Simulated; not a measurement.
# Ir4C2B4Ce2, PBE: a self-consistent calculation at fixed positions

Program: an electronic-structure code (development build), plane waves with its own PAW datasets. The cell is disordered. It was generated, and needn't be a real material.

## Input

Lengths are in Å, energies in eV and positions fractional. Keys for the starting density, mixing and convergence are left out.

```yaml
crystal:
  lattice:
    - [5.838266, -0.729306, -0.665688]
    - [-0.108162, 5.959364, 0.678929]
    - [0.000494, 0.332316, 4.860852]
  atoms:
    - { symbol: Ir, position: [0.489753, 0.143268, 0.761682] }
    - { symbol: Ir, position: [0.336975, 0.592581, 0.745859] }
    - { symbol: Ir, position: [0.536299, 0.007071, 0.303833] }
    - { symbol: Ir, position: [0.981115, 0.811847, 0.012276] }
    - { symbol: C, position: [0.617524, 0.821134, 0.912076] }
    - { symbol: C, position: [0.372781, 0.361151, 0.261802] }
    - { symbol: B, position: [0.154873, 0.565964, 0.328297] }
    - { symbol: B, position: [0.175651, 0.232108, 0.967884] }
    - { symbol: B, position: [0.431105, 0.67001, 0.173553] }
    - { symbol: B, position: [0.709929, 0.325015, 0.072385] }
    - { symbol: Ce, position: [0.77215, 0.564823, 0.53286] }
    - { symbol: Ce, position: [0.031133, 0.098759, 0.459026] }
kpoints:
  mp_grid: { grid: [3, 3, 4], shift: [0.0, 0.5, 0.5] }
magnetization:
  spin_polarized: false
scf:
  occupations: { method: fermi_dirac }
  lower_state_search: "off"
hamiltonian:
  pseudopotentials: { kind: paw }
  xc: pbe
basis:
  ecutwfc: 420
```

## Result

- Free energy: -62012.8132 eV per cell, -5167.7344 eV per atom (its zero depends on the PAW datasets)
- Energy extrapolated to zero smearing: -62012.6457 eV per cell
- Valence electrons: 112
- k-points at the start of the run: 18
- Spin: not polarised

Electrons near each atom are the smooth valence density's integral over a sphere (radii in Å: Ir 1.40, C 1.06, B 1.15, Ce 1.40). The spheres may overlap, only waves up to 11 Å⁻¹ are summed, and the values aren't ionic charges.

| Atom | Electrons |
|---|---|
| Ir 1 | 16.17 |
| Ir 2 | 16.04 |
| Ir 3 | 16.12 |
| Ir 4 | 15.98 |
| C 5 | 3.73 |
| C 6 | 3.62 |
| B 7 | 2.90 |
| B 8 | 2.60 |
| B 9 | 3.15 |
| B 10 | 2.58 |
| Ce 11 | 9.52 |
| Ce 12 | 9.53 |

Long-wave Fourier components of the smooth valence density, as its integral over the cell times exp(-iG·r), in electrons:

| h k l | d, Å | Re | Im |
|---|---|---|---|
| 0 1 0 | 5.847 | 11.1 | 6.78 |
| 1 0 0 | 5.825 | -16.9 | -4.13 |
| 0 0 1 | 4.770 | 0.72 | 6.97 |
| 1 -1 0 | 4.435 | -2.92 | -5.60 |
| 0 1 1 | 4.038 | 3.20 | -0.80 |
| 1 0 -1 | 3.877 | -2.54 | 5.72 |
| 1 1 0 | 3.875 | -6.10 | 20.0 |
| 1 -1 -1 | 3.626 | 2.52 | -8.54 |
| 1 0 1 | 3.529 | 13.7 | -9.23 |
| 0 1 -1 | 3.429 | 2.94 | 21.2 |
| 1 1 1 | 3.078 | -1.92 | 21.3 |
| 1 -1 1 | 2.968 | 4.43 | -4.09 |
| 1 1 -1 | 2.942 | 8.40 | 5.45 |
| 0 2 0 | 2.923 | 5.26 | -17.2 |

This state isn't known to be the ground state.
